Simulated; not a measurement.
# Rb2CrCl4Fe, a composed functional: a self-consistent calculation at fixed positions

Program: an electronic-structure code (development build), plane waves with its own PAW datasets. The cell is a crystal's, with a point defect. It was generated, and needn't be a real material.

## Input

Lengths are in Å, energies in eV and positions fractional. Keys for the starting density, mixing and convergence are left out.

```yaml
crystal:
  lattice:
    - [-0.094129, 5.323161, 0.039063]
    - [5.170423, -0.094129, 0.109981]
    - [2.369507, 2.554619, -7.84041]
  atoms:
    - { symbol: Rb, position: [0.348599, 0.336356, 0.262847] }
    - { symbol: Rb, position: [0.593432, 0.621631, 0.739235] }
    - { symbol: Cr, position: [0.984855, 0.033465, 0.004834] }
    - { symbol: Cl, position: [0.670268, 0.160664, 0.709326] }
    - { symbol: Cl, position: [0.147247, 0.63452, 0.675529] }
    - { symbol: Cl, position: [0.318835, 0.850677, 0.301875] }
    - { symbol: Cl, position: [0.798919, 0.333342, 0.338762] }
    - { symbol: Fe, position: [0.757093, 0.953124, 0.332586] }
kpoints:
  mp_grid: { grid: [2, 2, 1], shift: [0, 0, 0] }
magnetization:
  spin_polarized: false
scf:
  occupations: { method: fermi_dirac }
hamiltonian:
  pseudopotentials: { kind: paw }
  xc: { preset: r2scan0, exx: 0.054 }
basis:
  ecutwfc: 500
```

## Result

The hybrid ran on the mesh above. Its free energy and density were then corrected to a 4×4×3 mesh, by adding the change that an r2SCAN run showed between the two meshes.

- Free energy: -18753.4286 eV per cell, -2344.1786 eV per atom (its zero depends on the PAW datasets)
- Valence electrons: 76
- k-points at the start of the run: 4
- Spin: not polarised

Electrons near each atom are the smooth valence density's integral over a sphere (radii in Å: Rb 1.40, Cr 1.40, Cl 1.28, Fe 1.40). The spheres may overlap, only waves up to 11 Å⁻¹ are summed, and the values aren't ionic charges.

| Atom | Electrons |
|---|---|
| Rb 1 | 7.72 |
| Rb 2 | 7.71 |
| Cr 3 | 12.52 |
| Cl 4 | 6.30 |
| Cl 5 | 6.27 |
| Cl 6 | 6.33 |
| Cl 7 | 6.50 |
| Fe 8 | 15.63 |

Long-wave Fourier components of the smooth valence density, as its integral over the cell times exp(-iG·r), in electrons:

| h k l | d, Å | Re | Im |
|---|---|---|---|
| 0 0 1 | 7.909 | -5.73 | -12.8 |
| 1 0 0 | 5.067 | 3.01 | 14.0 |
| 1 0 1 | 5.018 | 13.1 | -7.24 |
| 0 1 0 | 4.973 | 16.5 | -0.45 |
| 0 1 1 | 4.848 | 1.09 | -18.2 |
| 0 0 2 | 3.954 | -20.4 | 11.1 |
| 1 0 -1 | 3.775 | 6.98 | -3.99 |
| 1 -1 0 | 3.775 | 6.44 | 14.6 |
| 0 1 -1 | 3.771 | 10.4 | 9.63 |
| 1 0 2 | 3.715 | 6.72 | -5.45 |
| 1 1 1 | 3.640 | 14.8 | -3.49 |
| 0 1 2 | 3.613 | 8.81 | 7.34 |
| 1 -1 1 | 3.433 | 20.2 | -6.51 |
| 1 -1 -1 | 3.381 | 6.17 | 2.24 |

This state isn't known to be the ground state.
